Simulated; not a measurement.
# C8Ca4, a composed functional: a self-consistent calculation at fixed positions

Program: an electronic-structure code (development build), plane waves with its own PAW datasets. The cell is strained, with displaced atoms. It was generated, and needn't be a real material.

## Input

Lengths are in Å, energies in eV and positions fractional. Keys for the starting density, mixing and convergence are left out.

```yaml
crystal:
  lattice:
    - [4.16792308, 5.85987683, 0.07782512]
    - [4.38479865, -6.02903181, -0.0347515]
    - [0.14977964, 0.19356428, -4.07694129]
  atoms:
    - { symbol: C, position: [0.31109639, 0.05439658, 0.80555685] }
    - { symbol: C, position: [0.68463569, 0.941342, 0.18434379] }
    - { symbol: Ca, position: [0.51139836, 0.22180022, 0.29005604] }
    - { symbol: Ca, position: [0.48391849, 0.75620322, 0.72339697] }
    - { symbol: Ca, position: [0.98023771, 0.76181388, 0.20319887] }
    - { symbol: Ca, position: [0.00985135, 0.22473754, 0.7634591] }
    - { symbol: C, position: [0.19594896, 0.93818066, 0.67529193] }
    - { symbol: C, position: [0.799241, 0.05736419, 0.30923996] }
    - { symbol: C, position: [0.74185088, 0.43435274, 0.66742596] }
    - { symbol: C, position: [0.24722953, 0.56952513, 0.31523282] }
    - { symbol: C, position: [0.76274269, 0.56881023, 0.80404089] }
    - { symbol: C, position: [0.25075732, 0.43058521, 0.19938613] }
kpoints:
  mp_grid: { grid: [3, 3, 5], shift: [0.5, 0.5, 0.0] }
magnetization:
  spin_polarized: false
scf:
  occupations: { method: fermi_dirac }
  lower_state_search: "off"
hamiltonian:
  pseudopotentials: { kind: paw }
  xc: { exchange: { rpw86: 0.27, b88: 0.73 }, correlation: lyp }
basis:
  ecutwfc: 420
```

## Result

- Free energy: -9325.1116 eV per cell, -777.0926 eV per atom (its zero depends on the PAW datasets)
- Energy extrapolated to zero smearing: -9325.1116 eV per cell
- Valence electrons: 72
- k-points at the start of the run: 23
- Spin: not polarised

Electrons near each atom are the smooth valence density's integral over a sphere (radii in Å: C 1.06, Ca 1.40). The spheres may overlap, only waves up to 11 Å⁻¹ are summed, and the values aren't ionic charges.

| Atom | Electrons |
|---|---|
| C 1 | 4.58 |
| C 2 | 4.62 |
| Ca 3 | 8.41 |
| Ca 4 | 8.37 |
| Ca 5 | 8.39 |
| Ca 6 | 8.35 |
| C 7 | 4.57 |
| C 8 | 4.62 |
| C 9 | 4.61 |
| C 10 | 4.54 |
| C 11 | 4.63 |
| C 12 | 4.52 |

Long-wave Fourier components of the smooth valence density, as its integral over the cell times exp(-iG·r), in electrons:

| h k l | d, Å | Re | Im |
|---|---|---|---|
| 0 1 0 | 7.068 | 4.16 | 0.48 |
| 1 0 0 | 6.810 | -0.38 | 0.25 |
| 1 -1 0 | 5.937 | -0.51 | -0.19 |
| 1 1 0 | 4.272 | -0.41 | 0.21 |
| 0 0 1 | 4.079 | -1.31 | 0.13 |
| 1 -2 0 | 3.646 | -0.58 | -0.37 |
| 1 0 1 | 3.575 | 4.78 | 0.65 |
| 2 -1 0 | 3.539 | 7.24 | -0.27 |
| 0 1 1 | 3.539 | 0.12 | 1.67 |
| 0 2 0 | 3.534 | -9.17 | -2.62 |
| 0 1 -1 | 3.527 | 0.64 | 2.13 |
| 1 0 -1 | 3.428 | 1.80 | 0.03 |
| 1 -1 1 | 3.424 | -1.14 | 0.72 |
| 2 0 0 | 3.405 | 5.08 | 0.98 |

This state isn't known to be the ground state.
